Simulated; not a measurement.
# VP3Zn4, r2SCAN: a self-consistent calculation at fixed positions

Program: an electronic-structure code (development build), plane waves with its own PAW datasets. The cell is a crystal's, with a point defect. It was generated, and needn't be a real material.

## Input

Lengths are in Å, energies in eV and positions fractional. Keys for the starting density, mixing and convergence are left out.

```yaml
crystal:
  lattice:
    - [3.851926, 0.025102, 0.022779]
    - [0.025102, 3.820635, -0.029005]
    - [0.057614, -0.073359, 9.721219]
  atoms:
    - { symbol: V, position: [0.025847, 0.984523, 0.505008] }
    - { symbol: P, position: [0.476845, 0.468211, 0.275847] }
    - { symbol: P, position: [0.472772, 0.486078, 0.722696] }
    - { symbol: Zn, position: [0.997406, 0.015732, 0.998337] }
    - { symbol: Zn, position: [0.001184, 0.504542, 0.158667] }
    - { symbol: Zn, position: [0.518748, 0.009233, 0.165258] }
    - { symbol: P, position: [0.973258, 0.475206, 0.836874] }
    - { symbol: Zn, position: [0.462975, 0.007497, 0.841204] }
kpoints:
  mp_grid: { grid: [5, 5, 2], shift: [0.0, 0.5, 0.5] }
magnetization:
  spin_polarized: false
scf:
  occupations: { method: fermi_dirac }
  lower_state_search: "off"
hamiltonian:
  pseudopotentials: { kind: paw }
  xc: r2scan
basis:
  ecutwfc: 500
```

## Result

- Free energy: -18490.5435 eV per cell, -2311.3179 eV per atom (its zero depends on the PAW datasets)
- Energy extrapolated to zero smearing: -18490.4387 eV per cell
- Valence electrons: 76
- k-points at the start of the run: 25
- Spin: not polarised

Electrons near each atom are the smooth valence density's integral over a sphere (radii in Å: V 1.40, P 1.39, Zn 1.40). The spheres may overlap, only waves up to 11 Å⁻¹ are summed, and the values aren't ionic charges.

| Atom | Electrons |
|---|---|
| V 1 | 11.40 |
| P 2 | 4.99 |
| P 3 | 4.98 |
| Zn 4 | 11.77 |
| Zn 5 | 11.74 |
| Zn 6 | 11.86 |
| P 7 | 4.87 |
| Zn 8 | 11.81 |

Long-wave Fourier components of the smooth valence density, as its integral over the cell times exp(-iG·r), in electrons:

| h k l | d, Å | Re | Im |
|---|---|---|---|
| 0 0 1 | 9.720 | 18.4 | -5.56 |
| 0 0 2 | 4.860 | -0.51 | -6.53 |
| 1 0 0 | 3.852 | 6.98 | -3.00 |
| 0 1 0 | 3.820 | 20.4 | -1.93 |
| 1 0 1 | 3.595 | 0.13 | -3.53 |
| 0 1 -1 | 3.574 | 4.20 | -8.12 |
| 1 0 -1 | 3.566 | -4.72 | 6.29 |
| 0 1 1 | 3.537 | 4.48 | 3.66 |
| 0 0 3 | 3.240 | -26.0 | 1.03 |
| 1 0 2 | 3.036 | 25.5 | -7.10 |
| 0 1 -2 | 3.026 | 16.3 | -5.21 |
| 1 0 -2 | 3.001 | 20.9 | 6.17 |
| 0 1 2 | 2.981 | 17.1 | 7.01 |
| 1 1 0 | 2.730 | -6.63 | -0.53 |

This state isn't known to be the ground state.
